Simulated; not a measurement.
# Sr2Ir4, a composed functional: a self-consistent calculation at fixed positions

Program: an electronic-structure code (development build), plane waves with its own PAW datasets. The cell is disordered. It was generated, and needn't be a real material.

## Input

Lengths are in Å, energies in eV and positions fractional. Keys for the starting density, mixing and convergence are left out.

```yaml
crystal:
  lattice:
    - [4.222517, 0.473139, -0.47612]
    - [-0.504677, 5.808734, 0.645624]
    - [-0.454802, -1.469497, 5.182611]
  atoms:
    - { symbol: Sr, position: [0.976538, 0.420073, 0.489606] }
    - { symbol: Sr, position: [0.611619, 0.92993, 0.278561] }
    - { symbol: Ir, position: [0.575619, 0.561957, 0.850669] }
    - { symbol: Ir, position: [0.621567, 0.117759, 0.807746] }
    - { symbol: Ir, position: [0.123908, 0.869439, 0.804183] }
    - { symbol: Ir, position: [0.175904, 0.316225, 0.008573] }
kpoints:
  mp_grid: { grid: [4, 3, 4], shift: [0.5, 0.5, 0.0] }
magnetization:
  spin_polarized: false
scf:
  occupations: { method: gaussian, width: 0.0932 }
  lower_state_search: "off"
hamiltonian:
  pseudopotentials: { kind: paw }
  xc: { exchange: { slater: 0.89, rpbe: 0.11 }, correlation: pbe }
basis:
  ecutwfc: 420
```

## Result

- Free energy: -53292.7653 eV per cell, -8882.1275 eV per atom (its zero depends on the PAW datasets)
- Energy extrapolated to zero smearing: -53292.7497 eV per cell
- Valence electrons: 88
- k-points at the start of the run: 24
- Spin: not polarised

Electrons near each atom are the smooth valence density's integral over a sphere (radii in Å: Sr 1.40, Ir 1.40). The spheres may overlap, only waves up to 11 Å⁻¹ are summed, and the values aren't ionic charges.

| Atom | Electrons |
|---|---|
| Sr 1 | 8.28 |
| Sr 2 | 8.22 |
| Ir 3 | 15.94 |
| Ir 4 | 16.11 |
| Ir 5 | 15.96 |
| Ir 6 | 15.98 |

Long-wave Fourier components of the smooth valence density, as its integral over the cell times exp(-iG·r), in electrons:

| h k l | d, Å | Re | Im |
|---|---|---|---|
| 0 1 0 | 5.793 | 1.50 | -7.38 |
| 0 0 1 | 5.208 | 23.4 | 29.4 |
| 0 1 -1 | 4.217 | 1.55 | -8.53 |
| 1 0 0 | 4.170 | -4.31 | -0.69 |
| 1 0 -1 | 3.675 | -4.96 | -3.88 |
| 0 1 1 | 3.601 | -3.95 | -3.29 |
| 1 -1 0 | 3.421 | -0.54 | 3.54 |
| 1 1 0 | 3.348 | -2.89 | 0.71 |
| 1 1 -1 | 3.239 | 4.39 | -19.2 |
| 1 -1 -1 | 2.983 | -1.22 | 1.29 |
| 1 0 1 | 2.953 | -5.78 | -11.2 |
| 0 2 0 | 2.896 | 5.78 | 7.59 |
| 1 -1 1 | 2.751 | 24.9 | 1.66 |
| 0 2 -1 | 2.720 | -13.4 | -4.36 |

This state isn't known to be the ground state.
